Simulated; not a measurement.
# S4Rb4Mn2, PBE: a self-consistent calculation at fixed positions

Program: an electronic-structure code (development build), plane waves with its own PAW datasets. The cell is strained, with displaced atoms. It was generated, and needn't be a real material.

## Input

Lengths are in Å, energies in eV and positions fractional. Keys for the starting density, mixing and convergence are left out.

```yaml
crystal:
  lattice:
    - [-0.060441, 0.058416, 6.331819]
    - [7.219225, -0.017445, -0.068353]
    - [3.623733, 6.572602, -3.139118]
  atoms:
    - { symbol: S, position: [0.91051, 0.290916, 0.796332] }
    - { symbol: S, position: [0.148685, 0.722268, 0.199316] }
    - { symbol: S, position: [0.599582, 0.091468, 0.169323] }
    - { symbol: S, position: [0.395989, 0.892285, 0.792998] }
    - { symbol: Rb, position: [0.157555, 0.185157, 0.303144] }
    - { symbol: Rb, position: [0.884561, 0.806151, 0.713025] }
    - { symbol: Rb, position: [0.35808, 0.482038, 0.705012] }
    - { symbol: Rb, position: [0.684621, 0.513756, 0.307511] }
    - { symbol: Mn, position: [0.238691, 0.992276, 0.014764] }
    - { symbol: Mn, position: [0.752585, 0.997621, 0.005205] }
kpoints:
  mp_grid: { grid: [3, 3, 3], shift: [0.0, 0.0, 0.5] }
magnetization:
  spin_polarized: false
scf:
  occupations: { method: fermi_dirac }
  lower_state_search: "off"
hamiltonian:
  pseudopotentials: { kind: paw }
  xc: pbe
basis:
  ecutwfc: 420
```

## Result

- Free energy: -24480.4961 eV per cell, -2448.0496 eV per atom (its zero depends on the PAW datasets)
- Energy extrapolated to zero smearing: -24480.2979 eV per cell
- Valence electrons: 90
- k-points at the start of the run: 14
- Spin: not polarised

Electrons near each atom are the smooth valence density's integral over a sphere (radii in Å: S 1.32, Rb 1.40, Mn 1.40). The spheres may overlap, only waves up to 11 Å⁻¹ are summed, and the values aren't ionic charges.

| Atom | Electrons |
|---|---|
| S 1 | 5.26 |
| S 2 | 5.42 |
| S 3 | 5.35 |
| S 4 | 5.22 |
| Rb 5 | 7.47 |
| Rb 6 | 7.47 |
| Rb 7 | 7.48 |
| Rb 8 | 7.47 |
| Mn 9 | 14.53 |
| Mn 10 | 14.26 |

Long-wave Fourier components of the smooth valence density, as its integral over the cell times exp(-iG·r), in electrons:

| h k l | d, Å | Re | Im |
|---|---|---|---|
| 0 0 1 | 6.610 | 25.8 | -0.69 |
| 0 1 0 | 6.348 | 24.4 | 1.37 |
| 0 1 1 | 6.323 | 25.3 | -1.32 |
| 1 0 0 | 5.751 | 2.20 | -1.70 |
| 1 0 -1 | 5.669 | 0.52 | -0.37 |
| 1 -1 -1 | 4.805 | 0.50 | 0.33 |
| 1 1 0 | 4.715 | 2.93 | -1.23 |
| 1 -1 0 | 3.918 | 3.53 | -1.42 |
| 1 1 1 | 3.858 | -4.75 | 2.44 |
| 1 -1 -2 | 3.855 | -2.54 | -1.32 |
| 1 1 -1 | 3.819 | 8.11 | 0.62 |
| 0 1 -1 | 3.769 | 32.6 | 3.02 |
| 0 1 2 | 3.753 | 31.1 | -5.08 |
| 1 0 1 | 3.648 | -0.20 | 0.68 |

This state isn't known to be the ground state.
